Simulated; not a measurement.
# Cs2I2Ag2Br2, PBE: a self-consistent calculation at fixed positions

Program: an electronic-structure code (development build), plane waves with its own PAW datasets. The cell is a known structure type with other elements put in, at an estimated volume. It was generated, and needn't be a real material.

## Input

Lengths are in Å, energies in eV and positions fractional. Keys for the starting density, mixing and convergence are left out.

```yaml
crystal:
  lattice:
    - [4.831166, 0.0, 0.0]
    - [2.415583, -7.830695, 0.0]
    - [0.0, 0.0, -7.638362]
  atoms:
    - { symbol: Cs, position: [0.39647, 0.20706, 0.25], spin: 0.125 }
    - { symbol: Cs, position: [0.60353, 0.79294, 0.75], spin: 0.125 }
    - { symbol: I, position: [0.29755, 0.4049, 0.75], spin: 0.125 }
    - { symbol: I, position: [0.70245, 0.5951, 0.25], spin: 0.125 }
    - { symbol: Ag, position: [0.88317, 0.23366, 0.75], spin: 0.125 }
    - { symbol: Ag, position: [0.11683, 0.76634, 0.25], spin: 0.125 }
    - { symbol: Br, position: [0.0, 0.0, 0.5], spin: 0.125 }
    - { symbol: Br, position: [0.0, 0.0, 0.0], spin: 0.125 }
kpoints:
  mp_grid: { grid: [4, 3, 3], shift: [0.5, 0.5, 0.5] }
magnetization:
  spin_polarized: true
scf:
  occupations: { method: fermi_dirac, width: 0.044 }
hamiltonian:
  pseudopotentials: { kind: paw }
  xc: pbe
basis:
  ecutwfc: 420
total_charge: -1.0
```

## Result

- Free energy: -47114.0816 eV per cell, -5889.2602 eV per atom (its zero depends on the PAW datasets)
- Energy extrapolated to zero smearing: -47114.0673 eV per cell
- Valence electrons: 105
- k-points at the start of the run: 12
- Spin: collinear, with every site's spin moment under 0.01 μB

Electrons near each atom are the smooth valence density's integral over a sphere (radii in Å: Cs 1.40, I 1.40, Ag 1.40, Br 1.40). The spheres may overlap, only waves up to 11 Å⁻¹ are summed, and the values aren't ionic charges.

| Atom | Electrons |
|---|---|
| Cs 1 | 6.72 |
| Cs 2 | 6.72 |
| I 3 | 15.17 |
| I 4 | 15.17 |
| Ag 5 | 18.13 |
| Ag 6 | 18.13 |
| Br 7 | 6.20 |
| Br 8 | 6.20 |

Long-wave Fourier components of the smooth valence density, as its integral over the cell times exp(-iG·r), in electrons:

| h k l | d, Å | Re | Im |
|---|---|---|---|
| 0 1 0 | 7.831 | -5.89 | 0.00 |
| 0 1 1 | 5.468 | 37.3 | 0.00 |
| 0 1 -1 | 5.468 | -37.3 | 0.00 |
| 1 0 0 | 4.617 | 16.8 | 0.00 |
| 1 1 0 | 4.617 | 16.8 | 0.00 |
| 1 0 1 | 3.951 | -1.82 | 0.00 |
| 1 0 -1 | 3.951 | 1.82 | 0.00 |
| 1 1 1 | 3.951 | 1.82 | 0.00 |
| 1 1 -1 | 3.951 | -1.82 | 0.00 |
| 0 2 0 | 3.915 | -19.2 | 0.00 |
| 0 0 2 | 3.819 | -54.0 | 0.00 |
| 1 2 0 | 3.546 | 11.9 | 0.00 |
| 1 -1 0 | 3.546 | 11.9 | 0.00 |
| 0 2 1 | 3.484 | -19.6 | 0.00 |

This state isn't known to be the ground state.
